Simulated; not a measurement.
# ZrSrO3, PBE: a self-consistent calculation at fixed positions

Program: an electronic-structure code (development build), plane waves with its own PAW datasets. The cell is a known structure type with other elements put in, at an estimated volume. It was generated, and needn't be a real material.

## Input

Lengths are in Å, energies in eV and positions fractional. Keys for the starting density, mixing and convergence are left out.

```yaml
crystal:
  lattice:
    - [4.027442, 0.0, 0.0]
    - [0.0, 4.027442, 0.0]
    - [0.0, 0.0, 4.027442]
  atoms:
    - { symbol: Zr, position: [0.5, 0.5, 0.5] }
    - { symbol: Sr, position: [0.0, 0.0, 0.0] }
    - { symbol: O, position: [0.5, 0.5, 0.0] }
    - { symbol: O, position: [0.0, 0.5, 0.5] }
    - { symbol: O, position: [0.5, 0.0, 0.5] }
kpoints:
  mp_grid: { grid: [5, 5, 5], shift: [0.0, 0.0, 0.0] }
magnetization:
  spin_polarized: false
scf:
  occupations: { method: fermi_dirac }
  lower_state_search: "off"
hamiltonian:
  pseudopotentials: { kind: paw }
  xc: pbe
basis:
  ecutwfc: 420
```

## Result

- Free energy: -9438.7358 eV per cell, -1887.7472 eV per atom (its zero depends on the PAW datasets)
- Energy extrapolated to zero smearing: -9438.7358 eV per cell
- Valence electrons: 40
- k-points at the start of the run: 10
- Spin: not polarised

Electrons near each atom are the smooth valence density's integral over a sphere (radii in Å: Zr 1.40, Sr 1.40, O 0.95). The spheres may overlap, only waves up to 11 Å⁻¹ are summed, and the values aren't ionic charges.

| Atom | Electrons |
|---|---|
| Zr 1 | 10.99 |
| Sr 2 | 8.02 |
| O 3 | 5.80 |
| O 4 | 5.80 |
| O 5 | 5.80 |

Long-wave Fourier components of the smooth valence density, as its integral over the cell times exp(-iG·r), in electrons:

| h k l | d, Å | Re | Im |
|---|---|---|---|
| 0 0 1 | 4.027 | -6.82 | 0.00 |
| 0 1 0 | 4.027 | -6.82 | 0.00 |
| 1 0 0 | 4.027 | -6.82 | 0.00 |
| 0 1 1 | 2.848 | 5.50 | 0.00 |
| 0 1 -1 | 2.848 | 5.50 | 0.00 |
| 1 0 1 | 2.848 | 5.50 | 0.00 |
| 1 0 -1 | 2.848 | 5.50 | 0.00 |
| 1 1 0 | 2.848 | 5.50 | 0.00 |
| 1 -1 0 | 2.848 | 5.50 | 0.00 |
| 1 1 1 | 2.325 | 10.0 | 0.00 |
| 1 1 -1 | 2.325 | 10.0 | 0.00 |
| 1 -1 1 | 2.325 | 10.0 | 0.00 |
| 1 -1 -1 | 2.325 | 10.0 | 0.00 |
| 0 0 2 | 2.014 | 14.9 | 0.00 |

This state isn't known to be the ground state.
